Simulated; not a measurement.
# Ni2P2O10, PBE +U: a self-consistent calculation at fixed positions

Program: an electronic-structure code (development build), plane waves with its own PAW datasets. The cell is a known structure type with other elements put in, at an estimated volume. It was generated, and needn't be a real material.

## Input

Lengths are in Å, energies in eV and positions fractional. Keys for the starting density, mixing and convergence are left out.

```yaml
crystal:
  lattice:
    - [3.64407192, 3.54980425, 0.0]
    - [3.64407192, -3.54980425, 0.0]
    - [3.40577028, 0.0, -6.31316219]
  atoms:
    - { symbol: Ni, position: [0.7413, 0.2587, 0.5] }
    - { symbol: Ni, position: [0.2587, 0.7413, 0.0] }
    - { symbol: P, position: [0.84884, 0.61936, 0.7769] }
    - { symbol: P, position: [0.61936, 0.84884, 0.2769] }
    - { symbol: O, position: [0.06938, 0.41242, 0.2719] }
    - { symbol: O, position: [0.41242, 0.06938, 0.7719] }
    - { symbol: O, position: [0.91114, 0.87586, 0.5856] }
    - { symbol: O, position: [0.87586, 0.91114, 0.0856] }
    - { symbol: O, position: [0.09466, 0.54734, 0.8585] }
    - { symbol: O, position: [0.54734, 0.09466, 0.3585] }
    - { symbol: O, position: [0.7976, 0.3784, 0.72023] }
    - { symbol: O, position: [0.3784, 0.7976, 0.22023] }
    - { symbol: O, position: [0.5537, 0.5449, 0.9492] }
    - { symbol: O, position: [0.5449, 0.5537, 0.4492] }
  symmetry: { detect: false, time_reversal: true }
kpoints:
  mp_grid: { grid: [4, 4, 3], shift: [0.5, 0.5, 0.5] }
magnetization:
  spin_polarized: true
scf:
  occupations: { method: fermi_dirac }
  lower_state_search: "off"
hamiltonian:
  pseudopotentials: { kind: paw }
  xc: pbe
  hubbard:
    projectors: all-electron-ortho-atomic
    sites: [{ species: Ni, l: d, u_eff: 5.0 }]
basis:
  ecutwfc: 420
```

## Result

- Free energy: -18848.3180 eV per cell, -1346.3084 eV per atom (its zero depends on the PAW datasets)
- Energy extrapolated to zero smearing: -18848.1996 eV per cell
- Valence electrons: 106
- k-points at the start of the run: 24
- Spin: collinear
- Total spin moment of the cell: about -2.0 μB

Electrons near each atom are the smooth valence density's integral over a sphere (radii in Å: Ni 1.38, P 1.39, O 0.95). The spheres may overlap, only waves up to 11 Å⁻¹ are summed, and the values aren't ionic charges. The spin moments are the program's own, from other spheres that don't overlap.

| Atom | Electrons | Spin moment, μB |
|---|---|---|
| Ni 1 | 18.32 | 1.13 |
| Ni 2 | 18.32 | 1.13 |
| P 3 | 10.40 | 0.01 |
| P 4 | 10.40 | 0.01 |
| O 5 | 5.36 | -0.90 |
| O 6 | 5.36 | -0.90 |
| O 7 | 5.88 | -0.10 |
| O 8 | 5.88 | -0.10 |
| O 9 | 5.79 | -0.18 |
| O 10 | 5.79 | -0.18 |
| O 11 | 5.86 | -0.33 |
| O 12 | 5.86 | -0.33 |
| O 13 | 5.85 | -0.25 |
| O 14 | 5.85 | -0.25 |

Long-wave Fourier components of the smooth valence density, as its integral over the cell times exp(-iG·r), in electrons:

| h k l | d, Å | Re | Im |
|---|---|---|---|
| 0 1 0 | 4.760 | -6.60 | 9.28 |
| 1 0 0 | 4.760 | -6.60 | 9.28 |
| 1 0 1 | 4.673 | -0.67 | -26.6 |
| 0 1 1 | 4.673 | 0.67 | 26.6 |
| 1 -1 0 | 3.550 | -31.6 | 0.00 |
| 1 0 -1 | 3.285 | 7.09 | -36.6 |
| 0 1 -1 | 3.285 | -7.09 | 36.6 |
| 1 1 0 | 3.207 | 23.1 | 0.84 |
| 1 0 2 | 3.201 | 2.28 | -5.78 |
| 0 1 2 | 3.201 | 2.28 | -5.78 |
| 0 0 2 | 3.157 | 16.8 | 6.45 |
| 1 1 2 | 3.104 | 44.5 | -0.31 |
| 1 -1 1 | 3.094 | 13.8 | 5.21 |
| 1 -1 -1 | 3.094 | -13.8 | 5.21 |

This state isn't known to be the ground state.
